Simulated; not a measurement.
# AgCd2Au, a composed functional: a self-consistent calculation at fixed positions

Program: an electronic-structure code (development build), plane waves with its own PAW datasets. The cell is strained, with displaced atoms. It was generated, and needn't be a real material.

## Input

Lengths are in Å, energies in eV and positions fractional. Keys for the starting density, mixing and convergence are left out.

```yaml
crystal:
  lattice:
    - [-0.001105, 3.331815, 3.300767]
    - [3.300375, -0.002111, 3.301772]
    - [3.299408, 3.331853, -0.001143]
  atoms:
    - { symbol: Ag, position: [0.037889, 0.953534, 0.036225] }
    - { symbol: Cd, position: [0.285469, 0.169449, 0.242089] }
    - { symbol: Cd, position: [0.690617, 0.770424, 0.732351] }
    - { symbol: Au, position: [0.48798, 0.52832, 0.471596] }
kpoints:
  mp_grid: { grid: [5, 5, 5], shift: [0.5, 0.0, 0.5] }
magnetization:
  spin_polarized: false
scf:
  occupations: { method: fermi_dirac, width: 0.1076 }
  lower_state_search: "off"
hamiltonian:
  pseudopotentials: { kind: paw }
  xc: { exchange: r2scan, correlation: pbesol }
basis:
  ecutwfc: 500
```

## Result

- Free energy: -37343.6034 eV per cell, -9335.9008 eV per atom (its zero depends on the PAW datasets)
- Energy extrapolated to zero smearing: -37343.5851 eV per cell
- Valence electrons: 78
- k-points at the start of the run: 63
- Spin: not polarised

Electrons near each atom are the smooth valence density's integral over a sphere (radii in Å: Ag 1.40, Cd 1.40, Au 1.40). The spheres may overlap, only waves up to 11 Å⁻¹ are summed, and the values aren't ionic charges.

| Atom | Electrons |
|---|---|
| Ag 1 | 18.24 |
| Cd 2 | 18.96 |
| Cd 3 | 18.92 |
| Au 4 | 18.01 |

Long-wave Fourier components of the smooth valence density, as its integral over the cell times exp(-iG·r), in electrons:

| h k l | d, Å | Re | Im |
|---|---|---|---|
| 0 1 0 | 3.825 | 9.67 | 8.51 |
| 0 0 1 | 3.824 | -0.49 | -5.87 |
| 1 0 0 | 3.824 | -8.80 | -5.20 |
| 1 1 1 | 3.822 | 0.76 | -3.48 |
| 1 0 1 | 3.333 | -2.37 | -7.12 |
| 1 1 0 | 3.302 | -1.47 | -8.08 |
| 0 1 1 | 3.300 | -0.25 | -6.45 |
| 0 1 -1 | 2.346 | 37.8 | 4.15 |
| 1 -1 0 | 2.346 | 35.3 | -4.92 |
| 2 1 1 | 2.345 | 37.3 | 5.81 |
| 1 1 2 | 2.344 | 38.0 | 7.33 |
| 1 0 -1 | 2.334 | 40.1 | -1.14 |
| 1 2 1 | 2.334 | 36.9 | 10.9 |
| 1 -1 1 | 2.007 | -11.5 | -8.43 |

This state isn't known to be the ground state.
